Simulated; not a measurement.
# S2Au3Cs, r2SCAN: a self-consistent calculation at fixed positions

Program: an electronic-structure code (development build), plane waves with its own PAW datasets. The cell is strained, with displaced atoms. It was generated, and needn't be a real material.

## Input

Lengths are in Å, energies in eV and positions fractional. Keys for the starting density, mixing and convergence are left out.

```yaml
crystal:
  lattice:
    - [6.130889, -0.003449, -0.095977]
    - [-3.068431, 5.266767, 0.123427]
    - [-0.078741, 0.071465, 4.967717]
  atoms:
    - { symbol: S, position: [0.65061, 0.323237, 0.277849] }
    - { symbol: S, position: [0.337329, 0.648965, 0.707228] }
    - { symbol: Au, position: [0.517331, 0.024579, 0.01166] }
    - { symbol: Au, position: [0.003517, 0.502503, 0.025108] }
    - { symbol: Au, position: [0.524712, 0.508143, 0.012902] }
    - { symbol: Cs, position: [0.982929, 0.006521, 0.519247] }
kpoints:
  mp_grid: { grid: [4, 4, 4], shift: [0.5, 0.0, 0.5] }
magnetization:
  spin_polarized: false
scf:
  occupations: { method: fermi_dirac }
  lower_state_search: "off"
hamiltonian:
  pseudopotentials: { kind: paw }
  xc: r2scan
basis:
  ecutwfc: 500
```

## Result

- Free energy: -46990.1737 eV per cell, -7831.6956 eV per atom (its zero depends on the PAW datasets)
- Energy extrapolated to zero smearing: -46990.1737 eV per cell
- Valence electrons: 78
- k-points at the start of the run: 32
- Spin: not polarised

Electrons near each atom are the smooth valence density's integral over a sphere (radii in Å: S 1.32, Au 1.40, Cs 1.40). The spheres may overlap, only waves up to 11 Å⁻¹ are summed, and the values aren't ionic charges.

| Atom | Electrons |
|---|---|
| S 1 | 6.20 |
| S 2 | 5.50 |
| Au 3 | 18.11 |
| Au 4 | 17.99 |
| Au 5 | 18.28 |
| Cs 6 | 6.68 |

Long-wave Fourier components of the smooth valence density, as the integral over the cell of the density times exp(-iG·r), in electrons:

| h k l | d, Å | Re | Im |
|---|---|---|---|
| 1 -1 0 | 5.297 | -14.2 | -1.18 |
| 1 0 0 | 5.295 | -14.9 | 4.31 |
| 0 1 0 | 5.263 | -15.1 | -2.04 |
| 0 0 1 | 4.964 | 39.2 | -4.27 |
| 1 -1 -1 | 3.700 | -10.8 | -5.80 |
| 0 1 1 | 3.664 | -22.5 | 1.04 |
| 1 0 -1 | 3.645 | -22.3 | 2.46 |
| 1 0 1 | 3.599 | -10.9 | 3.81 |
| 0 1 -1 | 3.561 | -11.0 | -3.43 |
| 1 -1 1 | 3.549 | -22.5 | -0.03 |
| 2 -1 0 | 3.064 | -3.30 | 3.37 |
| 1 -2 0 | 3.046 | -3.42 | -1.79 |
| 1 1 0 | 3.045 | -3.45 | 1.98 |
| 2 -2 0 | 2.649 | 30.4 | -0.42 |

This state isn't known to be the ground state.
